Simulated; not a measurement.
# PrCl5OH, LDA: a self-consistent calculation at fixed positions

Program: an electronic-structure code (development build), plane waves with its own PAW datasets. The system is an isolated atom, molecule or cluster in a periodic box.

## Input

Lengths are in Å, energies in eV and positions fractional. Keys for the starting density, mixing and convergence are left out.

```yaml
crystal:
  lattice:
    - [13.841865, 0.0, 0.0]
    - [0.0, 13.841865, 0.0]
    - [0.0, 0.0, 13.841865]
  atoms:
    - { symbol: Pr, position: [0.5, 0.5, 0.5] }
    - { symbol: Cl, position: [0.708471138, 0.5, 0.5] }
    - { symbol: Cl, position: [0.5, 0.708471138, 0.5] }
    - { symbol: Cl, position: [0.291528862, 0.5, 0.5] }
    - { symbol: Cl, position: [0.5, 0.291528862, 0.5] }
    - { symbol: Cl, position: [0.5, 0.5, 0.708471138] }
    - { symbol: O, position: [0.5, 0.5, 0.299537324] }
    - { symbol: H, position: [0.5, 0.563575247, 0.269917039] }
kpoints:
  mp_grid: { grid: [1, 1, 1], shift: [0.0, 0.0, 0.0] }
magnetization:
  spin_polarized: false
scf:
  occupations: { method: fermi_dirac, width: 0.0814 }
  lower_state_search: "off"
hamiltonian:
  pseudopotentials: { kind: paw }
  xc: lda
basis:
  ecutwfc: 420
```

## Result

- Free energy: -12544.2137 eV per cell, -1568.0267 eV per atom (its zero depends on the PAW datasets)
- Energy extrapolated to zero smearing: -12544.0523 eV per cell
- Valence electrons: 55
- k-points at the start of the run: 1
- Spin: not polarised

Electrons near each atom are the smooth valence density's integral over a sphere (radii in Å: Pr 1.40, Cl 1.28, O 0.95, H 0.66). The spheres may overlap, only waves up to 11 Å⁻¹ are summed, and the values aren't ionic charges.

| Atom | Electrons |
|---|---|
| Pr 1 | 10.10 |
| Cl 2 | 5.97 |
| Cl 3 | 5.98 |
| Cl 4 | 5.97 |
| Cl 5 | 5.97 |
| Cl 6 | 5.97 |
| O 7 | 5.57 |
| H 8 | 1.03 |

Long-wave Fourier components of the smooth valence density, as its integral over the cell times exp(-iG·r), in electrons:

| h k l | d, Å | Re | Im |
|---|---|---|---|
| 0 0 1 | 13.842 | -43.0 | 0.00 |
| 0 1 0 | 13.842 | -42.8 | 0.28 |
| 1 0 0 | 13.842 | -42.9 | 0.00 |
| 0 1 1 | 9.788 | 31.9 | -0.01 |
| 0 1 -1 | 9.788 | 31.4 | -0.13 |
| 1 0 1 | 9.788 | 31.7 | 0.10 |
| 1 0 -1 | 9.788 | 31.7 | -0.10 |
| 1 1 0 | 9.788 | 31.6 | -0.28 |
| 1 -1 0 | 9.788 | 31.6 | 0.28 |
| 1 1 1 | 7.992 | -21.3 | -0.10 |
| 1 1 -1 | 7.992 | -20.8 | 0.23 |
| 1 -1 1 | 7.992 | -20.8 | -0.23 |
| 1 -1 -1 | 7.992 | -21.3 | 0.10 |
| 0 0 2 | 6.921 | 24.2 | 0.47 |

This state isn't known to be the ground state.
